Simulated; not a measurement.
# Se2Sc2, PBEsol: a self-consistent calculation at fixed positions

Program: an electronic-structure code (development build), plane waves with its own PAW datasets. The cell is strained, with displaced atoms. It was generated, and needn't be a real material.

## Input

Lengths are in Å, energies in eV and positions fractional. Keys for the starting density, mixing and convergence are left out.

```yaml
crystal:
  lattice:
    - [-2.555917, 5.304277, 2.589865]
    - [2.726686, 0.074458, 2.611718]
    - [2.759997, 2.733604, 0.041148]
  atoms:
    - { symbol: Se, position: [0.262481, 0.764824, 0.454028] }
    - { symbol: Se, position: [0.768702, 0.250955, 0.459558] }
    - { symbol: Sc, position: [0.040204, 0.068306, 0.920251] }
    - { symbol: Sc, position: [0.549514, 0.446361, 0.021499] }
kpoints:
  mp_grid: { grid: [3, 6, 6], shift: [0.5, 0.5, 0.0] }
magnetization:
  spin_polarized: false
scf:
  occupations: { method: fermi_dirac }
  lower_state_search: "off"
hamiltonian:
  pseudopotentials: { kind: paw }
  xc: pbesol
basis:
  ecutwfc: 420
```

## Result

- Free energy: -15077.0656 eV per cell, -3769.2664 eV per atom (its zero depends on the PAW datasets)
- Energy extrapolated to zero smearing: -15077.0258 eV per cell
- Valence electrons: 54
- k-points at the start of the run: 54
- Spin: not polarised

Electrons near each atom are the smooth valence density's integral over a sphere (radii in Å: Se 1.40, Sc 1.40). The spheres may overlap, only waves up to 11 Å⁻¹ are summed, and the values aren't ionic charges.

| Atom | Electrons |
|---|---|
| Se 1 | 15.40 |
| Se 2 | 15.41 |
| Sc 3 | 9.86 |
| Sc 4 | 9.88 |

Long-wave Fourier components of the smooth valence density, as the integral over the cell of the density times exp(-iG·r), in electrons:

| h k l | d, Å | Re | Im |
|---|---|---|---|
| 1 0 0 | 6.019 | 0.71 | 0.47 |
| 0 1 1 | 3.300 | -0.47 | -1.04 |
| 1 0 1 | 3.238 | -0.36 | 4.51 |
| 1 1 1 | 3.138 | -9.25 | -4.74 |
| 0 1 0 | 3.134 | 0.75 | -5.04 |
| 0 0 1 | 3.073 | -9.27 | -3.73 |
| 1 -1 0 | 3.026 | -10.5 | -1.71 |
| 2 0 0 | 3.010 | -10.7 | -2.61 |
| 1 -1 -1 | 2.698 | 29.7 | -11.1 |
| 2 0 1 | 2.672 | 29.9 | -2.45 |
| 1 1 0 | 2.585 | 29.1 | -6.21 |
| 2 1 1 | 2.451 | -0.26 | -0.07 |
| 1 0 -1 | 2.414 | -1.37 | -2.64 |
| 2 -1 0 | 2.413 | 0.69 | 4.11 |

This state isn't known to be the ground state.
